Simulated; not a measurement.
# YS6, Hartree-Fock: a self-consistent calculation at fixed positions

Program: an electronic-structure code (development build), plane waves with its own PAW datasets. The cell is a known structure type with other elements put in, at an estimated volume. It was generated, and needn't be a real material.

## Input

Lengths are in Å, energies in eV and positions fractional. Keys for the starting density, mixing and convergence are left out.

```yaml
crystal:
  lattice:
    - [5.472467, 0.0, 0.0]
    - [0.0, 5.472467, 0.0]
    - [0.0, 0.0, 5.472467]
  atoms:
    - { symbol: "Y", position: [0.0, 0.0, 0.0] }
    - { symbol: S, position: [0.5, 0.5, 0.207] }
    - { symbol: S, position: [0.5, 0.5, 0.793] }
    - { symbol: S, position: [0.207, 0.5, 0.5] }
    - { symbol: S, position: [0.793, 0.5, 0.5] }
    - { symbol: S, position: [0.5, 0.207, 0.5] }
    - { symbol: S, position: [0.5, 0.793, 0.5] }
kpoints:
  mp_grid: { grid: [2, 2, 2], shift: [0, 0, 0] }
magnetization:
  spin_polarized: false
scf:
  occupations: { method: fermi_dirac }
hamiltonian:
  pseudopotentials: { kind: paw }
  xc: hf
basis:
  ecutwfc: 420
```

## Result

The hybrid ran on the mesh above. Its free energy and density were then corrected to a 4×4×4 mesh, by adding the change that a PBE run showed between the two meshes.

- Free energy: -9110.0617 eV per cell, -1301.4374 eV per atom (its zero depends on the PAW datasets)
- Valence electrons: 47
- k-points at the start of the run: 4
- Spin: not polarised

Electrons near each atom are the smooth valence density's integral over a sphere (radii in Å: Y 1.40, S 1.32). The spheres may overlap, only waves up to 11 Å⁻¹ are summed, and the values aren't ionic charges.

| Atom | Electrons |
|---|---|
| Y 1 | 8.26 |
| S 2 | 5.65 |
| S 3 | 5.65 |
| S 4 | 5.65 |
| S 5 | 5.65 |
| S 6 | 5.65 |
| S 7 | 5.65 |

Long-wave Fourier components of the smooth valence density, as its integral over the cell times exp(-iG·r), in electrons:

| h k l | d, Å | Re | Im |
|---|---|---|---|
| 0 0 1 | 5.473 | -8.05 | 0.00 |
| 0 1 0 | 5.473 | -8.05 | 0.00 |
| 1 0 0 | 5.473 | -8.05 | 0.00 |
| 0 1 1 | 3.870 | 9.44 | 0.00 |
| 0 1 -1 | 3.870 | 9.44 | 0.00 |
| 1 0 1 | 3.870 | 9.44 | 0.00 |
| 1 0 -1 | 3.870 | 9.44 | 0.00 |
| 1 1 0 | 3.870 | 9.44 | 0.00 |
| 1 -1 0 | 3.870 | 9.44 | 0.00 |
| 1 1 1 | 3.159 | 9.74 | 0.00 |
| 1 1 -1 | 3.159 | 9.74 | 0.00 |
| 1 -1 1 | 3.159 | 9.74 | 0.00 |
| 1 -1 -1 | 3.159 | 9.74 | 0.00 |
| 0 0 2 | 2.736 | 8.99 | 0.00 |

This state isn't known to be the ground state.
